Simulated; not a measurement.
# Bi2Sb2O8, r2SCAN: a self-consistent calculation at fixed positions

Program: an electronic-structure code (development build), plane waves with its own PAW datasets. The cell matches entry 1558107 of the Crystallography Open Database, at 0.985 times its volume per atom.

## Input

Lengths are in Å, energies in eV and positions fractional. Keys for the starting density, mixing and convergence are left out.

```yaml
crystal:
  lattice:
    - [0.0, 4.85386, 0.0]
    - [5.424375, 0.0, 0.0]
    - [-1.578619, 2.42693, -5.772505]
  atoms:
    - { symbol: Bi, position: [0.7625, 0.75, 0.5] }
    - { symbol: Bi, position: [0.2375, 0.25, 0.5] }
    - { symbol: Sb, position: [0.0, 0.0, 0.0] }
    - { symbol: Sb, position: [0.5, 0.5, 0.0] }
    - { symbol: O, position: [0.996, 0.966, 0.69] }
    - { symbol: O, position: [0.186, 0.534, 0.31] }
    - { symbol: O, position: [0.004, 0.034, 0.31] }
    - { symbol: O, position: [0.814, 0.466, 0.69] }
    - { symbol: O, position: [0.354, 0.178, 0.876] }
    - { symbol: O, position: [0.73, 0.322, 0.124] }
    - { symbol: O, position: [0.646, 0.822, 0.124] }
    - { symbol: O, position: [0.27, 0.678, 0.876] }
kpoints:
  mp_grid: { grid: [4, 4, 3], shift: [0.0, 0.5, 0.5] }
magnetization:
  spin_polarized: false
scf:
  occupations: { method: fermi_dirac }
  lower_state_search: "off"
hamiltonian:
  pseudopotentials: { kind: paw }
  xc: r2scan
total_charge: 2
basis:
  ecutwfc: 500
```

## Result

- Free energy: -42385.4036 eV per cell, -3532.1170 eV per atom (its zero depends on the PAW datasets)
- Energy extrapolated to zero smearing: -42385.2853 eV per cell
- Valence electrons: 106
- k-points at the start of the run: 24
- Spin: not polarised

Electrons near each atom are the smooth valence density's integral over a sphere (radii in Å: Bi 1.40, Sb 1.40, O 0.95). The spheres may overlap, only waves up to 11 Å⁻¹ are summed, and the values aren't ionic charges.

| Atom | Electrons |
|---|---|
| Bi 1 | 12.58 |
| Bi 2 | 12.58 |
| Sb 3 | 13.81 |
| Sb 4 | 13.81 |
| O 5 | 5.73 |
| O 6 | 5.73 |
| O 7 | 5.73 |
| O 8 | 5.73 |
| O 9 | 5.71 |
| O 10 | 5.71 |
| O 11 | 5.71 |
| O 12 | 5.71 |

Long-wave Fourier components of the smooth valence density, as its integral over the cell times exp(-iG·r), in electrons:

| h k l | d, Å | Re | Im |
|---|---|---|---|
| 0 0 1 | 5.772 | 8.37 | 0.00 |
| 1 0 0 | 4.474 | 8.61 | 0.00 |
| 1 0 1 | 4.474 | -8.61 | 0.00 |
| 1 1 0 | 3.587 | 8.82 | 0.00 |
| 1 -1 1 | 3.587 | 8.82 | 0.00 |
| 1 1 1 | 3.241 | 35.1 | 0.00 |
| 1 -1 0 | 3.241 | 35.1 | 0.00 |
| 1 0 2 | 3.015 | 13.8 | 0.00 |
| 1 0 -1 | 3.015 | -13.8 | 0.00 |
| 0 0 2 | 2.886 | 19.3 | 0.00 |
| 1 1 -1 | 2.883 | 26.1 | 0.00 |
| 1 -1 2 | 2.883 | 26.1 | 0.00 |
| 0 2 -1 | 2.661 | 13.9 | 0.00 |
| 0 2 0 | 2.616 | 6.79 | 0.00 |

This state isn't known to be the ground state.
